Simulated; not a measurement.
# Pd, a composed functional: a self-consistent calculation at fixed positions

Program: an electronic-structure code (development build), plane waves with its own PAW datasets. The system is an isolated atom, molecule or cluster in a periodic box.

## Input

Lengths are in Å, energies in eV and positions fractional. Keys for the starting density, mixing and convergence are left out.

```yaml
crystal:
  lattice:
    - [9.388429, 0.0, 0.0]
    - [0.0, 9.388429, 0.0]
    - [0.0, 0.0, 9.388429]
  atoms:
    - { symbol: Pd, position: [0.5, 0.5, 0.5], spin: 2.0 }
kpoints:
  mp_grid: { grid: [1, 1, 1], shift: [0.0, 0.0, 0.0] }
magnetization:
  spin_polarized: true
scf:
  occupations: { method: gaussian, width: 0.0112 }
hamiltonian:
  pseudopotentials: { kind: paw }
  xc: { exchange: r2scan, correlation: pbe }
basis:
  ecutwfc: 500
```

## Result

- Free energy: -6981.0896 eV per cell, -6981.0896 eV per atom (its zero depends on the PAW datasets)
- Energy extrapolated to zero smearing: -6981.0896 eV per cell
- Valence electrons: 18
- k-points at the start of the run: 1
- Spin: collinear, with every site's spin moment under 0.01 μB

Electrons near each atom are the smooth valence density's integral over a sphere (radii in Å: Pd 1.40). The spheres may overlap, only waves up to 11 Å⁻¹ are summed, and the values aren't ionic charges.

| Atom | Electrons |
|---|---|
| Pd 1 | 17.07 |

Long-wave Fourier components of the smooth valence density, as its integral over the cell times exp(-iG·r), in electrons:

| h k l | d, Å | Re | Im |
|---|---|---|---|
| 0 0 1 | 9.388 | -17.2 | 0.00 |
| 0 1 0 | 9.388 | -17.2 | 0.00 |
| 1 0 0 | 9.388 | -17.2 | 0.00 |
| 0 1 1 | 6.639 | 16.4 | 0.00 |
| 0 1 -1 | 6.639 | 16.4 | 0.00 |
| 1 0 1 | 6.639 | 16.4 | 0.00 |
| 1 0 -1 | 6.639 | 16.4 | 0.00 |
| 1 1 0 | 6.639 | 16.4 | 0.00 |
| 1 -1 0 | 6.639 | 16.4 | 0.00 |
| 1 1 1 | 5.420 | -15.7 | 0.00 |
| 1 1 -1 | 5.420 | -15.7 | 0.00 |
| 1 -1 1 | 5.420 | -15.7 | 0.00 |
| 1 -1 -1 | 5.420 | -15.7 | 0.00 |
| 0 0 2 | 4.694 | 15.0 | 0.00 |

This state isn't known to be the ground state.
